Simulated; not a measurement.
# Ga3Zn3La3, PBE: a self-consistent calculation at fixed positions

Program: an electronic-structure code (development build), plane waves with its own PAW datasets. The cell is a known structure type with other elements put in, then strained and with its atoms displaced. It was generated, and needn't be a real material.

## Input

Lengths are in Å, energies in eV and positions fractional. Keys for the starting density, mixing and convergence are left out.

```yaml
crystal:
  lattice:
    - [7.524176, -0.009877, -0.003745]
    - [-3.770642, 6.532656, 0.016383]
    - [-0.002264, 0.01013, 4.554819]
  atoms:
    - { symbol: Ga, position: [0.328995, 0.650187, 0.513263] }
    - { symbol: Ga, position: [0.66768, 0.337102, 0.499285] }
    - { symbol: Ga, position: [0.002817, 0.004132, 0.011933] }
    - { symbol: Zn, position: [0.245965, 0.982632, 0.457789] }
    - { symbol: Zn, position: [0.780573, 0.778498, 0.483689] }
    - { symbol: Zn, position: [0.00882, 0.23153, 0.516393] }
    - { symbol: La, position: [0.587037, 0.002228, 0.975511] }
    - { symbol: La, position: [0.405858, 0.406813, 0.991244] }
    - { symbol: La, position: [0.003677, 0.552736, 0.013501] }
kpoints:
  mp_grid: { grid: [3, 3, 4], shift: [0.0, 0.0, 0.0] }
magnetization:
  spin_polarized: false
scf:
  occupations: { method: fermi_dirac }
  lower_state_search: "off"
hamiltonian:
  pseudopotentials: { kind: paw }
  xc: pbe
basis:
  ecutwfc: 420
```

## Result

- Free energy: -40060.3548 eV per cell, -4451.1505 eV per atom (its zero depends on the PAW datasets)
- Energy extrapolated to zero smearing: -40060.2726 eV per cell
- Valence electrons: 108
- k-points at the start of the run: 19
- Spin: not polarised

Electrons near each atom are the smooth valence density's integral over a sphere (radii in Å: Ga 1.40, Zn 1.40, La 1.40). The spheres may overlap, only waves up to 11 Å⁻¹ are summed, and the values aren't ionic charges.

| Atom | Electrons |
|---|---|
| Ga 1 | 12.01 |
| Ga 2 | 11.99 |
| Ga 3 | 11.97 |
| Zn 4 | 11.05 |
| Zn 5 | 11.02 |
| Zn 6 | 11.09 |
| La 7 | 8.19 |
| La 8 | 8.23 |
| La 9 | 8.22 |

Long-wave Fourier components of the smooth valence density, as its integral over the cell times exp(-iG·r), in electrons:

| h k l | d, Å | Re | Im |
|---|---|---|---|
| 0 1 0 | 6.528 | 6.12 | -1.83 |
| 1 -1 0 | 6.526 | 5.89 | 1.97 |
| 1 0 0 | 6.512 | 7.76 | -1.66 |
| 0 0 1 | 4.555 | -20.6 | -1.75 |
| 1 -2 0 | 3.771 | 16.2 | -7.87 |
| 1 1 0 | 3.763 | 15.9 | -4.80 |
| 2 -1 0 | 3.762 | 18.0 | 8.96 |
| 0 1 1 | 3.743 | 7.02 | -4.74 |
| 1 -1 -1 | 3.740 | 9.66 | 2.59 |
| 1 0 1 | 3.735 | 3.91 | -1.94 |
| 1 0 -1 | 3.730 | 5.85 | 1.78 |
| 1 -1 1 | 3.730 | 0.06 | -0.77 |
| 0 1 -1 | 3.728 | 3.50 | 0.70 |
| 0 2 0 | 3.264 | 3.69 | 3.14 |

This state isn't known to be the ground state.
